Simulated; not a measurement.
# In4Au2Eu2, PBE: a self-consistent calculation at fixed positions

Program: an electronic-structure code (development build), plane waves with its own PAW datasets. The cell is strained, with displaced atoms. It was generated, and needn't be a real material.

## Input

Lengths are in Å, energies in eV and positions fractional. Keys for the starting density, mixing and convergence are left out.

```yaml
crystal:
  lattice:
    - [4.704191, 0.036516, -0.057077]
    - [2.308976, -5.530647, -0.058521]
    - [0.091877, -0.040872, -7.389022]
  atoms:
    - { symbol: In, position: [0.356875, 0.218351, 0.924917] }
    - { symbol: In, position: [0.555048, 0.760588, 0.442901] }
    - { symbol: In, position: [0.641426, 0.733861, 0.99699] }
    - { symbol: In, position: [0.360535, 0.273237, 0.579909] }
    - { symbol: Au, position: [0.813245, 0.366367, 0.751124] }
    - { symbol: Au, position: [0.207377, 0.595453, 0.267072] }
    - { symbol: Eu, position: [0.180769, 0.792209, 0.789199] }
    - { symbol: Eu, position: [0.938705, 0.134866, 0.211873] }
kpoints:
  mp_grid: { grid: [4, 3, 3], shift: [0.0, 0.0, 0.0] }
magnetization:
  spin_polarized: false
scf:
  occupations: { method: fermi_dirac }
  lower_state_search: "off"
hamiltonian:
  pseudopotentials: { kind: paw }
  xc: pbe
basis:
  ecutwfc: 420
```

## Result

- Free energy: -66211.3289 eV per cell, -8276.4161 eV per atom (its zero depends on the PAW datasets)
- Energy extrapolated to zero smearing: -66210.4480 eV per cell
- Valence electrons: 124
- k-points at the start of the run: 19
- Spin: not polarised

Electrons near each atom are the smooth valence density's integral over a sphere (radii in Å: In 1.40, Au 1.40, Eu 1.40). The spheres may overlap, only waves up to 11 Å⁻¹ are summed, and the values aren't ionic charges.

| Atom | Electrons |
|---|---|
| In 1 | 11.73 |
| In 2 | 11.51 |
| In 3 | 11.70 |
| In 4 | 11.63 |
| Au 5 | 17.98 |
| Au 6 | 17.84 |
| Eu 7 | 14.93 |
| Eu 8 | 14.72 |

Long-wave Fourier components of the smooth valence density, as its integral over the cell times exp(-iG·r), in electrons:

| h k l | d, Å | Re | Im |
|---|---|---|---|
| 0 0 1 | 7.387 | 6.48 | 7.15 |
| 0 1 0 | 5.548 | -11.4 | 0.40 |
| 0 1 1 | 4.460 | 16.5 | -2.34 |
| 0 1 -1 | 4.412 | -5.58 | 2.91 |
| 1 0 0 | 4.355 | -1.17 | -11.7 |
| 1 1 0 | 4.306 | 8.65 | -6.95 |
| 1 0 1 | 3.782 | 1.23 | -2.56 |
| 1 1 1 | 3.764 | 10.9 | -6.03 |
| 1 0 -1 | 3.721 | 10.0 | 10.2 |
| 0 0 2 | 3.693 | -21.5 | 9.13 |
| 1 1 -1 | 3.677 | -10.9 | -0.21 |
| 0 1 2 | 3.091 | -5.47 | 3.90 |
| 0 1 -2 | 3.059 | 24.3 | 6.88 |
| 1 -1 0 | 2.930 | -4.32 | 8.10 |

This state isn't known to be the ground state.
